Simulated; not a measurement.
# Au2InLu, a composed functional: a self-consistent calculation at fixed positions

Program: an electronic-structure code (development build), plane waves with its own PAW datasets. The cell is a known structure type with other elements put in, at an estimated volume, with no exact symmetry. It was generated, and needn't be a real material.

## Input

Lengths are in Å, energies in eV and positions fractional. Keys for the starting density, mixing and convergence are left out.

```yaml
crystal:
  lattice:
    - [-0.0118832, 3.45160219, 3.4655718]
    - [3.470986, -0.02557752, 3.47926612]
    - [3.44800012, 3.44231264, -0.00259264]
  atoms:
    - { symbol: Au, position: [0.230572, 0.312179, 0.232023] }
    - { symbol: Au, position: [0.759232, 0.766844, 0.75707] }
    - { symbol: In, position: [0.97413, 0.032747, 0.976177] }
    - { symbol: Lu, position: [0.467981, 0.537673, 0.521879] }
kpoints:
  mp_grid: { grid: [5, 5, 5], shift: [0.0, 0.5, 0.0] }
magnetization:
  spin_polarized: false
scf:
  occupations: { method: fermi_dirac, width: 0.0324 }
  lower_state_search: "off"
hamiltonian:
  pseudopotentials: { kind: paw }
  xc:
    exchange: { pbe: { weight: 1.0, kappa: 0.868, mu: 0.1853 } }
    correlation: { pbe: { weight: 1.0, beta: 0.0475 } }
basis:
  ecutwfc: 420
```

## Result

- Free energy: -46501.1257 eV per cell, -11625.2814 eV per atom (its zero depends on the PAW datasets)
- Energy extrapolated to zero smearing: -46501.1230 eV per cell
- Valence electrons: 76
- k-points at the start of the run: 63
- Spin: not polarised

Electrons near each atom are the smooth valence density's integral over a sphere (radii in Å: Au 1.40, In 1.40, Lu 1.40). The spheres may overlap, only waves up to 11 Å⁻¹ are summed, and the values aren't ionic charges.

| Atom | Electrons |
|---|---|
| Au 1 | 17.90 |
| Au 2 | 17.91 |
| In 3 | 11.48 |
| Lu 4 | 22.88 |

Long-wave Fourier components of the smooth valence density, as its integral over the cell times exp(-iG·r), in electrons:

| h k l | d, Å | Re | Im |
|---|---|---|---|
| 0 1 0 | 4.027 | -14.0 | 3.73 |
| 1 0 0 | 4.005 | -7.56 | -2.37 |
| 0 0 1 | 3.991 | -8.07 | 4.18 |
| 1 1 1 | 3.987 | -10.9 | 4.52 |
| 1 1 0 | 3.474 | 1.33 | 4.65 |
| 0 1 1 | 3.465 | 0.05 | -1.70 |
| 1 0 1 | 3.460 | 0.69 | 2.06 |
| 1 -1 0 | 2.461 | 37.1 | 13.7 |
| 1 2 1 | 2.457 | 37.0 | -14.5 |
| 0 1 -1 | 2.457 | 38.5 | -8.79 |
| 1 0 -1 | 2.449 | 39.1 | 4.98 |
| 2 1 1 | 2.446 | 39.4 | -0.76 |
| 1 1 2 | 2.436 | 38.5 | -5.75 |
| 1 2 0 | 2.100 | -5.17 | 0.97 |

This state isn't known to be the ground state.
